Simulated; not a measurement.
# Rb2Cl6V2, a composed functional: a self-consistent calculation at fixed positions

Program: an electronic-structure code (development build), plane waves with its own PAW datasets. The cell is strained, with displaced atoms. It was generated, and needn't be a real material.

## Input

Lengths are in Å, energies in eV and positions fractional. Keys for the starting density, mixing and convergence are left out.

```yaml
crystal:
  lattice:
    - [6.72667, -0.125767, 0.100422]
    - [-3.472252, 5.981788, -0.079747]
    - [0.08524, -0.028949, 5.971858]
  atoms:
    - { symbol: Rb, position: [0.331269, 0.684539, 0.728977] }
    - { symbol: Rb, position: [0.646257, 0.303522, 0.271181] }
    - { symbol: Cl, position: [0.175533, 0.337032, 0.221582] }
    - { symbol: Cl, position: [0.860889, 0.205454, 0.751319] }
    - { symbol: Cl, position: [0.617923, 0.798536, 0.276297] }
    - { symbol: Cl, position: [0.837699, 0.658573, 0.754458] }
    - { symbol: Cl, position: [0.189193, 0.819659, 0.242555] }
    - { symbol: Cl, position: [0.340122, 0.154914, 0.743] }
    - { symbol: V, position: [0.996926, 0.000265, 0.01559] }
    - { symbol: V, position: [0.972057, 0.99117, 0.510033] }
kpoints:
  mp_grid: { grid: [3, 3, 3], shift: [0.5, 0.5, 0.5] }
magnetization:
  spin_polarized: false
scf:
  occupations: { method: gaussian, width: 0.0734 }
  lower_state_search: "off"
hamiltonian:
  pseudopotentials: { kind: paw }
  xc: { exchange: rpbe, correlation: lda }
basis:
  ecutwfc: 420
```

## Result

- Free energy: -19135.0927 eV per cell, -1913.5093 eV per atom (its zero depends on the PAW datasets)
- Energy extrapolated to zero smearing: -19135.0610 eV per cell
- Valence electrons: 86
- k-points at the start of the run: 14
- Spin: not polarised

Electrons near each atom are the smooth valence density's integral over a sphere (radii in Å: Rb 1.40, Cl 1.28, V 1.40). The spheres may overlap, only waves up to 11 Å⁻¹ are summed, and the values aren't ionic charges.

| Atom | Electrons |
|---|---|
| Rb 1 | 7.49 |
| Rb 2 | 7.48 |
| Cl 3 | 6.33 |
| Cl 4 | 6.32 |
| Cl 5 | 6.31 |
| Cl 6 | 6.31 |
| Cl 7 | 6.29 |
| Cl 8 | 6.31 |
| V 9 | 11.93 |
| V 10 | 11.91 |

Long-wave Fourier components of the smooth valence density, as its integral over the cell times exp(-iG·r), in electrons:

| h k l | d, Å | Re | Im |
|---|---|---|---|
| 0 0 1 | 5.970 | -1.60 | -0.24 |
| 1 -1 0 | 5.939 | 17.5 | 1.48 |
| 0 1 0 | 5.916 | 20.4 | 0.79 |
| 1 0 0 | 5.754 | 18.8 | -0.59 |
| 1 -1 1 | 4.275 | 1.32 | -1.64 |
| 0 1 -1 | 4.221 | 0.71 | -1.29 |
| 1 0 1 | 4.186 | 2.21 | 0.22 |
| 0 1 1 | 4.183 | -1.24 | -1.98 |
| 1 -1 -1 | 4.148 | 0.35 | -0.42 |
| 1 0 -1 | 4.101 | 2.33 | -5.66 |
| 1 -2 0 | 3.458 | 19.5 | 0.03 |
| 2 -1 0 | 3.361 | 19.3 | 4.22 |
| 1 1 0 | 3.348 | 18.9 | -0.61 |
| 1 -2 1 | 3.022 | -2.78 | -0.48 |

This state isn't known to be the ground state.
